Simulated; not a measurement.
# ThHg3, r2SCAN: a self-consistent calculation at fixed positions

Program: an electronic-structure code (development build), plane waves with its own PAW datasets. The cell is a known structure type with other elements put in, at an estimated volume. It was generated, and needn't be a real material.

## Input

Lengths are in Å, energies in eV and positions fractional. Keys for the starting density, mixing and convergence are left out.

```yaml
crystal:
  lattice:
    - [4.671487, 0.0, 0.0]
    - [0.0, 4.671487, 0.0]
    - [0.0, 0.0, 4.671487]
  atoms:
    - { symbol: Th, position: [0.0, 0.0, 0.0] }
    - { symbol: Hg, position: [0.0, 0.5, 0.5] }
    - { symbol: Hg, position: [0.5, 0.0, 0.5] }
    - { symbol: Hg, position: [0.5, 0.5, 0.0] }
kpoints:
  mp_grid: { grid: [4, 4, 4], shift: [0.5, 0.5, 0.5] }
magnetization:
  spin_polarized: false
scf:
  occupations: { method: fermi_dirac }
  lower_state_search: "off"
hamiltonian:
  pseudopotentials: { kind: paw }
  xc: r2scan
basis:
  ecutwfc: 500
```

## Result

- Free energy: -54729.0751 eV per cell, -13682.2688 eV per atom (its zero depends on the PAW datasets)
- Energy extrapolated to zero smearing: -54729.0362 eV per cell
- Valence electrons: 72
- k-points at the start of the run: 4
- Spin: not polarised

Electrons near each atom are the smooth valence density's integral over a sphere (radii in Å: Th 1.40, Hg 1.40). The spheres may overlap, only waves up to 11 Å⁻¹ are summed, and the values aren't ionic charges.

| Atom | Electrons |
|---|---|
| Th 1 | 8.41 |
| Hg 2 | 18.64 |
| Hg 3 | 18.64 |
| Hg 4 | 18.64 |

Long-wave Fourier components of the smooth valence density, as the integral over the cell of the density times exp(-iG·r), in electrons:

| h k l | d, Å | Re | Im |
|---|---|---|---|
| 0 0 1 | 4.671 | -9.16 | 0.00 |
| 0 1 0 | 4.671 | -9.16 | 0.00 |
| 1 0 0 | 4.671 | -9.16 | 0.00 |
| 0 1 1 | 3.303 | -9.10 | 0.00 |
| 0 1 -1 | 3.303 | -9.10 | 0.00 |
| 1 0 1 | 3.303 | -9.10 | 0.00 |
| 1 0 -1 | 3.303 | -9.10 | 0.00 |
| 1 1 0 | 3.303 | -9.10 | 0.00 |
| 1 -1 0 | 3.303 | -9.10 | 0.00 |
| 1 1 1 | 2.697 | 36.9 | 0.00 |
| 1 1 -1 | 2.697 | 36.9 | 0.00 |
| 1 -1 1 | 2.697 | 36.9 | 0.00 |
| 1 -1 -1 | 2.697 | 36.9 | 0.00 |
| 0 0 2 | 2.336 | 31.0 | 0.00 |

This state isn't known to be the ground state.
